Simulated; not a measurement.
# Bi2Na6, a composed functional: a self-consistent calculation at fixed positions

Program: an electronic-structure code (development build), plane waves with its own PAW datasets. The cell is strained, with displaced atoms. It was generated, and needn't be a real material.

## Input

Lengths are in Å, energies in eV and positions fractional. Keys for the starting density, mixing and convergence are left out.

```yaml
crystal:
  lattice:
    - [5.436472, -0.097073, -0.064854]
    - [-2.802304, 4.857801, 0.006542]
    - [-0.114935, -0.052971, 10.066499]
  atoms:
    - { symbol: Bi, position: [0.335757, 0.626094, 0.243358] }
    - { symbol: Bi, position: [0.704339, 0.358721, 0.758142] }
    - { symbol: Na, position: [0.002884, 0.020449, 0.276722] }
    - { symbol: Na, position: [0.018178, 0.018752, 0.725828] }
    - { symbol: Na, position: [0.296874, 0.659648, 0.585686] }
    - { symbol: Na, position: [0.661433, 0.347498, 0.100885] }
    - { symbol: Na, position: [0.375979, 0.682272, 0.929763] }
    - { symbol: Na, position: [0.690325, 0.369429, 0.431474] }
kpoints:
  mp_grid: { grid: [4, 4, 2], shift: [0.0, 0.5, 0.5] }
magnetization:
  spin_polarized: false
scf:
  occupations: { method: fermi_dirac, width: 0.145 }
  lower_state_search: "off"
hamiltonian:
  pseudopotentials: { kind: paw }
  xc: { exchange: r2scan, correlation: pbe }
basis:
  ecutwfc: 500
```

## Result

- Free energy: -33754.0005 eV per cell, -4219.2501 eV per atom (its zero depends on the PAW datasets)
- Energy extrapolated to zero smearing: -33753.9979 eV per cell
- Valence electrons: 84
- k-points at the start of the run: 16
- Spin: not polarised

Electrons near each atom are the smooth valence density's integral over a sphere (radii in Å: Bi 1.40, Na 1.40). The spheres may overlap, only waves up to 11 Å⁻¹ are summed, and the values aren't ionic charges.

| Atom | Electrons |
|---|---|
| Bi 1 | 12.92 |
| Bi 2 | 12.90 |
| Na 3 | 8.27 |
| Na 4 | 8.25 |
| Na 5 | 8.20 |
| Na 6 | 8.19 |
| Na 7 | 8.18 |
| Na 8 | 8.20 |

Long-wave Fourier components of the smooth valence density, as its integral over the cell times exp(-iG·r), in electrons:

| h k l | d, Å | Re | Im |
|---|---|---|---|
| 0 0 1 | 10.064 | -1.91 | -0.57 |
| 0 0 2 | 5.032 | -22.6 | -1.92 |
| 0 1 0 | 4.807 | -17.3 | -1.07 |
| 1 -1 0 | 4.803 | -8.18 | 1.61 |
| 1 0 0 | 4.660 | -8.40 | 1.06 |
| 1 -1 -1 | 4.361 | -8.02 | 5.81 |
| 0 1 -1 | 4.357 | -5.32 | -1.15 |
| 0 1 1 | 4.319 | 2.92 | 3.09 |
| 1 -1 1 | 4.309 | 7.16 | -2.00 |
| 1 0 -1 | 4.270 | 0.08 | -2.11 |
| 1 0 1 | 4.187 | -12.5 | 2.99 |
| 1 -1 -2 | 3.501 | -11.9 | -3.77 |
| 0 1 -2 | 3.495 | -9.02 | 2.54 |
| 1 0 -2 | 3.464 | -9.89 | -0.16 |

This state isn't known to be the ground state.
